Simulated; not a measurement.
# Ba2O4Cl2Sb, PBE: a self-consistent calculation at fixed positions

Program: an electronic-structure code (development build), plane waves with its own PAW datasets. The cell is a crystal's, with a point defect. It was generated, and needn't be a real material.

## Input

Lengths are in Å, energies in eV and positions fractional. Keys for the starting density, mixing and convergence are left out.

```yaml
crystal:
  lattice:
    - [5.844476, 0.008378, 0.105731]
    - [2.913076, -6.152388, -0.039488]
    - [-0.099676, -0.079612, -5.67961]
  atoms:
    - { symbol: Ba, position: [0.874559, 0.258338, 0.753282] }
    - { symbol: Ba, position: [0.129085, 0.7429, 0.254219] }
    - { symbol: O, position: [0.287329, 0.996699, 0.000581] }
    - { symbol: O, position: [0.720089, 0.994732, 0.504717] }
    - { symbol: O, position: [0.713829, 0.000218, 0.001038] }
    - { symbol: O, position: [0.287032, 0.996834, 0.499772] }
    - { symbol: Cl, position: [0.250532, 0.50264, 0.742035] }
    - { symbol: Cl, position: [0.754797, 0.495976, 0.253739] }
    - { symbol: Sb, position: [0.425498, 0.141051, 0.250789] }
kpoints:
  mp_grid: { grid: [4, 3, 3], shift: [0.5, 0.5, 0.0] }
magnetization:
  spin_polarized: false
scf:
  occupations: { method: fermi_dirac }
  lower_state_search: "off"
hamiltonian:
  pseudopotentials: { kind: paw }
  xc: pbe
basis:
  ecutwfc: 420
```

## Result

- Free energy: -22815.8493 eV per cell, -2535.0944 eV per atom (its zero depends on the PAW datasets)
- Energy extrapolated to zero smearing: -22815.6975 eV per cell
- Valence electrons: 73
- k-points at the start of the run: 18
- Spin: not polarised

Electrons near each atom are the smooth valence density's integral over a sphere (radii in Å: Ba 1.40, O 0.95, Cl 1.28, Sb 1.40). The spheres may overlap, only waves up to 11 Å⁻¹ are summed, and the values aren't ionic charges.

| Atom | Electrons |
|---|---|
| Ba 1 | 7.36 |
| Ba 2 | 7.37 |
| O 3 | 5.49 |
| O 4 | 5.46 |
| O 5 | 5.44 |
| O 6 | 5.47 |
| Cl 7 | 6.20 |
| Cl 8 | 6.20 |
| Sb 9 | 13.15 |

Long-wave Fourier components of the smooth valence density, as its integral over the cell times exp(-iG·r), in electrons:

| h k l | d, Å | Re | Im |
|---|---|---|---|
| 0 1 0 | 6.155 | 18.0 | -9.40 |
| 0 0 1 | 5.675 | -0.54 | -12.1 |
| 1 0 0 | 5.282 | -6.15 | -5.45 |
| 1 1 0 | 5.273 | -6.62 | 4.68 |
| 0 1 1 | 4.234 | 2.76 | -7.17 |
| 0 1 -1 | 4.113 | -1.87 | 6.28 |
| 1 0 -1 | 3.955 | 2.46 | -8.92 |
| 1 1 -1 | 3.901 | -2.01 | -9.77 |
| 1 1 1 | 3.825 | 1.95 | 9.01 |
| 1 0 1 | 3.783 | -2.72 | 9.25 |
| 1 -1 0 | 3.361 | -12.8 | -9.06 |
| 1 2 0 | 3.354 | -13.1 | 9.10 |
| 0 2 0 | 3.077 | 16.2 | -7.97 |
| 1 -1 -1 | 2.950 | 19.6 | -1.98 |

This state isn't known to be the ground state.
